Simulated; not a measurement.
# SnMnO5, PBEsol +U: a self-consistent calculation at fixed positions

Program: an electronic-structure code (development build), plane waves with its own PAW datasets. The cell is a crystal's, with a point defect. It was generated, and needn't be a real material.

## Input

Lengths are in Å, energies in eV and positions fractional. Keys for the starting density, mixing and convergence are left out.

```yaml
crystal:
  lattice:
    - [2.60605, 4.59153, -0.074776]
    - [-2.4411, 4.496295, -0.094561]
    - [-0.037751, -3.114428, 4.445992]
  atoms:
    - { symbol: Sn, position: [0.986512, 0.017462, 0.002858] }
    - { symbol: Mn, position: [0.501451, 0.506351, 0.522776], spin: 4.5 }
    - { symbol: O, position: [0.400154, 0.819707, 0.21519] }
    - { symbol: O, position: [0.019753, 0.431176, 0.266821] }
    - { symbol: O, position: [0.801936, 0.006445, 0.224655] }
    - { symbol: O, position: [0.577882, 0.164637, 0.745986] }
    - { symbol: O, position: [0.997371, 0.606787, 0.74721] }
kpoints:
  mp_grid: { grid: [4, 5, 4], shift: [0.0, 0.5, 0.0] }
magnetization:
  spin_polarized: true
scf:
  occupations: { method: fermi_dirac }
hamiltonian:
  pseudopotentials: { kind: paw }
  xc: pbesol
  hubbard:
    projectors: atomic
    sites: [{ species: Mn, l: d, u_eff: 3.79 }]
    double_counting: amf
basis:
  ecutwfc: 420
```

## Result

- Free energy: -12608.8597 eV per cell, -1801.2657 eV per atom (its zero depends on the PAW datasets)
- Energy extrapolated to zero smearing: -12608.7941 eV per cell
- Valence electrons: 59
- k-points at the start of the run: 42
- Spin: collinear
- Total spin moment of the cell: about -3.0 μB

Electrons near each atom are the smooth valence density's integral over a sphere (radii in Å: Sn 1.40, Mn 1.40, O 0.95). The spheres may overlap, only waves up to 11 Å⁻¹ are summed, and the values aren't ionic charges. The spin moments are the program's own, from other spheres that don't overlap.

| Atom | Electrons | Spin moment, μB |
|---|---|---|
| Sn 1 | 13.98 | -0.03 |
| Mn 2 | 13.45 | 0.68 |
| O 3 | 5.48 | -0.72 |
| O 4 | 5.48 | -0.65 |
| O 5 | 5.46 | -0.64 |
| O 6 | 5.51 | -0.60 |
| O 7 | 5.52 | -0.69 |

Eigenvalues of the Hubbard occupation matrices (spin up; spin down):

- Mn 2 3d: 0.04 0.05 0.94 0.97 1.00; 0.03 0.12 0.17 1.00 1.00

Long-wave Fourier components of the smooth valence density, as its integral over the cell times exp(-iG·r), in electrons:

| h k l | d, Å | Re | Im |
|---|---|---|---|
| 0 0 1 | 4.387 | -0.46 | -3.61 |
| 1 1 -1 | 4.343 | 9.64 | 0.75 |
| 1 0 0 | 4.228 | 1.35 | 4.81 |
| 0 1 0 | 4.091 | -0.67 | 0.38 |
| 1 0 -1 | 3.723 | 20.7 | 4.55 |
| 1 1 0 | 3.671 | 14.3 | 5.53 |
| 0 1 -1 | 3.668 | 18.8 | 5.39 |
| 1 1 -2 | 2.714 | 22.0 | -1.62 |
| 2 1 -1 | 2.639 | 10.4 | -2.37 |
| 1 0 1 | 2.638 | 14.6 | -2.46 |
| 0 1 1 | 2.590 | 20.2 | -4.68 |
| 1 2 -1 | 2.553 | 10.0 | 3.73 |
| 1 -1 0 | 2.522 | 4.19 | 4.76 |
| 2 1 -2 | 2.290 | 8.72 | -5.34 |

This state isn't known to be the ground state.
